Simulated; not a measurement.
# NaBr6YCs2C, BLYP: a self-consistent calculation at fixed positions

Program: an electronic-structure code (development build), plane waves with its own PAW datasets. The cell is a crystal's, with a point defect. It was generated, and needn't be a real material.

## Input

Lengths are in Å, energies in eV and positions fractional. Keys for the starting density, mixing and convergence are left out.

```yaml
crystal:
  lattice:
    - [0.013629, 5.609997, 5.582479]
    - [5.579763, 0.001557, 5.594551]
    - [5.563849, 5.606155, 0.017471]
  atoms:
    - { symbol: Na, position: [0.498201, 0.480058, 0.512464] }
    - { symbol: Br, position: [0.743428, 0.240918, 0.250726] }
    - { symbol: Br, position: [0.247709, 0.728126, 0.230138] }
    - { symbol: Br, position: [0.273844, 0.750352, 0.741809] }
    - { symbol: Br, position: [0.762522, 0.239367, 0.745945] }
    - { symbol: Br, position: [0.240369, 0.262516, 0.726462] }
    - { symbol: Br, position: [0.760589, 0.759225, 0.24659] }
    - { symbol: "Y", position: [0.010686, 0.996914, 0.977889] }
    - { symbol: Cs, position: [0.245549, 0.27228, 0.242902] }
    - { symbol: Cs, position: [0.73902, 0.770478, 0.736538] }
    - { symbol: C, position: [0.996816, 0.668287, 0.021744] }
kpoints:
  mp_grid: { grid: [3, 3, 3], shift: [0.5, 0.0, 0.5] }
magnetization:
  spin_polarized: false
scf:
  occupations: { method: fermi_dirac }
  lower_state_search: "off"
hamiltonian:
  pseudopotentials: { kind: paw }
  xc: blyp
basis:
  ecutwfc: 420
```

## Result

- Free energy: -33760.8160 eV per cell, -3069.1651 eV per atom (its zero depends on the PAW datasets)
- Energy extrapolated to zero smearing: -33760.7086 eV per cell
- Valence electrons: 84
- k-points at the start of the run: 14
- Spin: not polarised

Electrons near each atom are the smooth valence density's integral over a sphere (radii in Å: Na 1.40, Br 1.40, Y 1.40, Cs 1.40, C 1.06). The spheres may overlap, only waves up to 11 Å⁻¹ are summed, and the values aren't ionic charges.

| Atom | Electrons |
|---|---|
| Na 1 | 8.34 |
| Br 2 | 6.13 |
| Br 3 | 6.15 |
| Br 4 | 6.18 |
| Br 5 | 6.16 |
| Br 6 | 6.16 |
| Br 7 | 6.30 |
| Y 8 | 8.97 |
| Cs 9 | 6.69 |
| Cs 10 | 6.67 |
| C 11 | 3.51 |

Long-wave Fourier components of the smooth valence density, as its integral over the cell times exp(-iG·r), in electrons:

| h k l | d, Å | Re | Im |
|---|---|---|---|
| 1 1 1 | 6.460 | 3.97 | 3.62 |
| 0 1 0 | 6.458 | -1.25 | 2.02 |
| 1 0 0 | 6.439 | 4.24 | -0.71 |
| 0 0 1 | 6.433 | 3.51 | 1.39 |
| 1 0 1 | 5.607 | 18.1 | -1.65 |
| 1 1 0 | 5.580 | 13.0 | 5.99 |
| 0 1 1 | 5.565 | 13.0 | 7.33 |
| 2 1 1 | 3.957 | 13.6 | 2.07 |
| 0 1 -1 | 3.953 | 12.6 | 2.30 |
| 1 -1 0 | 3.951 | 12.9 | 0.08 |
| 1 2 1 | 3.951 | 12.6 | 0.70 |
| 1 1 2 | 3.949 | 13.7 | 3.44 |
| 1 0 -1 | 3.930 | 17.7 | 0.06 |
| 2 1 2 | 3.380 | -1.24 | 3.15 |

This state isn't known to be the ground state.
